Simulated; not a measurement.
# Ga3Ni2Y2, a composed functional: a self-consistent calculation at fixed positions

Program: an electronic-structure code (development build), plane waves with its own PAW datasets. The cell is a crystal's, with a point defect. It was generated, and needn't be a real material.

## Input

Lengths are in Å, energies in eV and positions fractional. Keys for the starting density, mixing and convergence are left out.

```yaml
crystal:
  lattice:
    - [4.236492, 0.001145, -0.002205]
    - [2.116853, -5.198312, -0.049936]
    - [0.003533, -0.064334, -6.735976]
  atoms:
    - { symbol: Ga, position: [0.627449, 0.738791, 0.414584] }
    - { symbol: Ga, position: [0.662113, 0.686266, 0.06532] }
    - { symbol: Ga, position: [0.32075, 0.295603, 0.550378] }
    - { symbol: Ni, position: [0.79564, 0.453927, 0.760119] }
    - { symbol: Ni, position: [0.184297, 0.571839, 0.276994] }
    - { symbol: "Y", position: [0.087506, 0.839169, 0.750403] }
    - { symbol: "Y", position: [0.998171, 0.089913, 0.228503] }
kpoints:
  mp_grid: { grid: [5, 4, 3], shift: [0.0, 0.0, 0.5] }
magnetization:
  spin_polarized: false
scf:
  occupations: { method: fermi_dirac }
  lower_state_search: "off"
hamiltonian:
  pseudopotentials: { kind: paw }
  xc: { exchange: { pbe: 0.87, b88: 0.13 }, correlation: pbesol }
basis:
  ecutwfc: 420
```

## Result

- Free energy: -30779.5841 eV per cell, -4397.0834 eV per atom (its zero depends on the PAW datasets)
- Energy extrapolated to zero smearing: -30779.4884 eV per cell
- Valence electrons: 97
- k-points at the start of the run: 31
- Spin: not polarised

Electrons near each atom are the smooth valence density's integral over a sphere (radii in Å: Ga 1.40, Ni 1.38, Y 1.40). The spheres may overlap, only waves up to 11 Å⁻¹ are summed, and the values aren't ionic charges.

| Atom | Electrons |
|---|---|
| Ga 1 | 12.26 |
| Ga 2 | 12.27 |
| Ga 3 | 12.04 |
| Ni 4 | 17.48 |
| Ni 5 | 17.75 |
| Y 6 | 8.82 |
| Y 7 | 8.86 |

Long-wave Fourier components of the smooth valence density, as its integral over the cell times exp(-iG·r), in electrons:

| h k l | d, Å | Re | Im |
|---|---|---|---|
| 0 0 1 | 6.735 | -11.1 | -6.85 |
| 0 1 0 | 5.198 | -27.5 | 15.9 |
| 0 1 1 | 4.153 | 15.6 | 5.38 |
| 0 1 -1 | 4.078 | -11.9 | 9.68 |
| 1 0 0 | 3.924 | 5.84 | 3.98 |
| 1 1 0 | 3.922 | -8.21 | -9.78 |
| 1 1 1 | 3.402 | 21.8 | -7.85 |
| 1 0 -1 | 3.400 | 19.2 | 11.4 |
| 1 0 1 | 3.381 | -8.98 | 14.6 |
| 1 1 -1 | 3.378 | -6.21 | -13.9 |
| 0 0 2 | 3.368 | -20.4 | 0.86 |
| 0 1 2 | 2.851 | 3.71 | -3.72 |
| 0 1 -2 | 2.802 | 21.4 | 2.81 |
| 1 -1 0 | 2.683 | 10.4 | 0.87 |

This state isn't known to be the ground state.
